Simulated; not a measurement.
# F6Cs2Ni, r2SCAN +U: a self-consistent calculation at fixed positions

Program: an electronic-structure code (development build), plane waves with its own PAW datasets. The cell is a known structure type with other elements put in, then strained and with its atoms displaced. It was generated, and needn't be a real material.

## Input

Lengths are in Å, energies in eV and positions fractional. Keys for the starting density, mixing and convergence are left out.

```yaml
crystal:
  lattice:
    - [0.038967, 4.376474, 4.335587]
    - [4.36949, 0.000134, 4.37442]
    - [4.219389, 4.265207, 0.150234]
  atoms:
    - { symbol: F, position: [0.810592, 0.19736, 0.182768] }
    - { symbol: F, position: [0.198853, 0.808243, 0.194236] }
    - { symbol: F, position: [0.19346, 0.8321, 0.80185] }
    - { symbol: F, position: [0.803068, 0.199897, 0.800865] }
    - { symbol: F, position: [0.184247, 0.18732, 0.815303] }
    - { symbol: F, position: [0.799017, 0.805997, 0.202837] }
    - { symbol: Cs, position: [0.254608, 0.259248, 0.24552] }
    - { symbol: Cs, position: [0.749379, 0.75749, 0.735582] }
    - { symbol: Ni, position: [0.994807, 0.009108, 0.989754] }
kpoints:
  mp_grid: { grid: [4, 4, 4], shift: [0.0, 0.0, 0.0] }
magnetization:
  spin_polarized: true
scf:
  occupations: { method: tetrahedron }
hamiltonian:
  pseudopotentials: { kind: paw }
  xc: r2scan
  hubbard:
    projectors: all-electron-ortho-atomic
    sites: [{ species: Ni, l: d, u: 3.73, j: 0.46 }]
basis:
  ecutwfc: 500
```

## Result

- Free energy: -22076.7537 eV per cell, -2452.9726 eV per atom (its zero depends on the PAW datasets)
- Valence electrons: 78
- k-points at the start of the run: 36
- Spin: collinear, with every site's spin moment under 0.01 μB

Electrons near each atom are the smooth valence density's integral over a sphere (radii in Å: F 0.96, Cs 1.40, Ni 1.38). The spheres may overlap, only waves up to 11 Å⁻¹ are summed, and the values aren't ionic charges.

| Atom | Electrons |
|---|---|
| F 1 | 6.86 |
| F 2 | 6.76 |
| F 3 | 6.94 |
| F 4 | 6.83 |
| F 5 | 6.91 |
| F 6 | 6.80 |
| Cs 7 | 6.72 |
| Cs 8 | 6.73 |
| Ni 9 | 23.02 |

Eigenvalues of the Hubbard occupation matrices (spin up; spin down):

- Ni 9 3d: 0.45 0.46 0.99 1.00 1.00; 0.45 0.46 0.99 1.00 1.00

Long-wave Fourier components of the smooth valence density, as the integral over the cell of the density times exp(-iG·r), in electrons:

| h k l | d, Å | Re | Im |
|---|---|---|---|
| 1 1 1 | 5.027 | 30.6 | 0.30 |
| 0 1 0 | 5.027 | 30.0 | -1.35 |
| 1 0 0 | 4.965 | 28.8 | 0.69 |
| 0 0 1 | 4.797 | 28.5 | 0.93 |
| 1 0 1 | 4.319 | 20.0 | 1.29 |
| 1 1 0 | 4.276 | 20.6 | -2.10 |
| 0 1 1 | 4.271 | 21.3 | -0.15 |
| 1 2 1 | 3.091 | 15.4 | -0.28 |
| 2 1 1 | 3.080 | 13.6 | -0.29 |
| 1 -1 0 | 3.078 | 14.1 | 1.01 |
| 0 1 -1 | 2.998 | 13.1 | -4.09 |
| 1 1 2 | 2.997 | 13.7 | 1.32 |
| 1 0 -1 | 2.956 | 13.5 | -1.47 |
| 2 0 1 | 2.627 | 11.3 | 1.85 |

This state isn't known to be the ground state.
